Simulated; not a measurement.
# NdC5O5F, r2SCAN: a self-consistent calculation at fixed positions

Program: an electronic-structure code (development build), plane waves with its own PAW datasets. The system is an isolated atom, molecule or cluster in a periodic box.

## Input

Lengths are in Å, energies in eV and positions fractional. Keys for the starting density, mixing and convergence are left out.

```yaml
crystal:
  lattice:
    - [14.972808, 0.0, 0.0]
    - [0.0, 14.972808, 0.0]
    - [0.0, 0.0, 14.972808]
  atoms:
    - { symbol: Nd, position: [0.5, 0.5, 0.5] }
    - { symbol: C, position: [0.669887543, 0.5, 0.5] }
    - { symbol: O, position: [0.746693443, 0.5, 0.5] }
    - { symbol: C, position: [0.5, 0.669887543, 0.5] }
    - { symbol: O, position: [0.5, 0.746693443, 0.5] }
    - { symbol: C, position: [0.330112457, 0.5, 0.5] }
    - { symbol: O, position: [0.253306557, 0.5, 0.5] }
    - { symbol: C, position: [0.5, 0.330112457, 0.5] }
    - { symbol: O, position: [0.5, 0.253306557, 0.5] }
    - { symbol: C, position: [0.5, 0.5, 0.669887543] }
    - { symbol: O, position: [0.5, 0.5, 0.746693443] }
    - { symbol: F, position: [0.5, 0.5, 0.327402369] }
kpoints:
  mp_grid: { grid: [1, 1, 1], shift: [0.0, 0.0, 0.0] }
magnetization:
  spin_polarized: false
scf:
  occupations: { method: fermi_dirac, width: 0.0782 }
hamiltonian:
  pseudopotentials: { kind: paw }
  xc: r2scan
total_charge: 1
basis:
  ecutwfc: 500
```

## Result

- Free energy: -12240.4015 eV per cell, -1020.0335 eV per atom (its zero depends on the PAW datasets)
- Energy extrapolated to zero smearing: -12240.2079 eV per cell
- Valence electrons: 70
- k-points at the start of the run: 1 (the crystal's symmetry wasn't imposed)
- Spin: not polarised

Electrons near each atom are the smooth valence density's integral over a sphere (radii in Å: Nd 1.40, C 1.06, O 0.95, F 0.96). The spheres may overlap, only waves up to 11 Å⁻¹ are summed, and the values aren't ionic charges.

| Atom | Electrons |
|---|---|
| Nd 1 | 11.48 |
| C 2 | 4.71 |
| O 3 | 5.93 |
| C 4 | 4.70 |
| O 5 | 5.93 |
| C 6 | 4.71 |
| O 7 | 5.93 |
| C 8 | 4.70 |
| O 9 | 5.93 |
| C 10 | 4.72 |
| O 11 | 5.93 |
| F 12 | 6.59 |

Long-wave Fourier components of the smooth valence density, as its integral over the cell times exp(-iG·r), in electrons:

| h k l | d, Å | Re | Im |
|---|---|---|---|
| 0 0 1 | 14.973 | -56.9 | 2.75 |
| 0 1 0 | 14.973 | -53.2 | 0.00 |
| 1 0 0 | 14.973 | -53.2 | 0.00 |
| 0 1 1 | 10.587 | 40.6 | -2.67 |
| 0 1 -1 | 10.587 | 40.6 | 2.67 |
| 1 0 1 | 10.587 | 40.5 | -2.66 |
| 1 0 -1 | 10.587 | 40.5 | 2.66 |
| 1 1 0 | 10.587 | 36.9 | 0.00 |
| 1 -1 0 | 10.587 | 36.9 | 0.00 |
| 1 1 1 | 8.645 | -24.7 | 2.58 |
| 1 1 -1 | 8.645 | -24.7 | -2.58 |
| 1 -1 1 | 8.645 | -24.7 | 2.58 |
| 1 -1 -1 | 8.645 | -24.7 | -2.58 |
| 0 0 2 | 7.486 | 36.9 | 2.51 |

This state isn't known to be the ground state.
